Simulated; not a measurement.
# LaBi, PBE: a self-consistent calculation at fixed positions

Program: an electronic-structure code (development build), plane waves with its own PAW datasets. The cell is a known structure type with other elements put in, at an estimated volume. It was generated, and needn't be a real material.

## Input

Lengths are in Å, energies in eV and positions fractional. Keys for the starting density, mixing and convergence are left out.

```yaml
crystal:
  lattice:
    - [0.0, 3.260655, 3.260655]
    - [3.260655, 0.0, 3.260655]
    - [3.260655, 3.260655, 0.0]
  atoms:
    - { symbol: La, position: [0.0, 0.0, 0.0] }
    - { symbol: Bi, position: [0.5, 0.5, 0.5] }
kpoints:
  mp_grid: { grid: [5, 5, 5], shift: [0.0, 0.0, 0.0] }
magnetization:
  spin_polarized: false
scf:
  occupations: { method: methfessel_paxton, width: 0.0268 }
  lower_state_search: "off"
hamiltonian:
  pseudopotentials: { kind: paw }
  xc: pbe
basis:
  ecutwfc: 420
```

## Result

- Free energy: -18648.7090 eV per cell, -9324.3545 eV per atom (its zero depends on the PAW datasets)
- Energy extrapolated to zero smearing: -18648.7090 eV per cell
- Valence electrons: 26
- k-points at the start of the run: 10
- Spin: not polarised

Electrons near each atom are the smooth valence density's integral over a sphere (radii in Å: La 1.40, Bi 1.40). The spheres may overlap, only waves up to 11 Å⁻¹ are summed, and the values aren't ionic charges.

| Atom | Electrons |
|---|---|
| La 1 | 8.19 |
| Bi 2 | 13.08 |

Long-wave Fourier components of the smooth valence density, as its integral over the cell times exp(-iG·r), in electrons:

| h k l | d, Å | Re | Im |
|---|---|---|---|
| 0 0 1 | 3.765 | -4.33 | 0.00 |
| 0 1 0 | 3.765 | -4.33 | 0.00 |
| 1 0 0 | 3.765 | -4.33 | 0.00 |
| 1 1 1 | 3.765 | -4.33 | 0.00 |
| 0 1 1 | 3.261 | 13.2 | 0.00 |
| 1 0 1 | 3.261 | 13.2 | 0.00 |
| 1 1 0 | 3.261 | 13.2 | 0.00 |
| 0 1 -1 | 2.306 | 7.79 | 0.00 |
| 1 0 -1 | 2.306 | 7.79 | 0.00 |
| 1 2 1 | 2.306 | 7.79 | 0.00 |
| 1 -1 0 | 2.306 | 7.79 | 0.00 |
| 2 1 1 | 2.306 | 7.79 | 0.00 |
| 1 1 2 | 2.306 | 7.79 | 0.00 |
| 1 -1 1 | 1.966 | -2.76 | 0.00 |

This state isn't known to be the ground state.
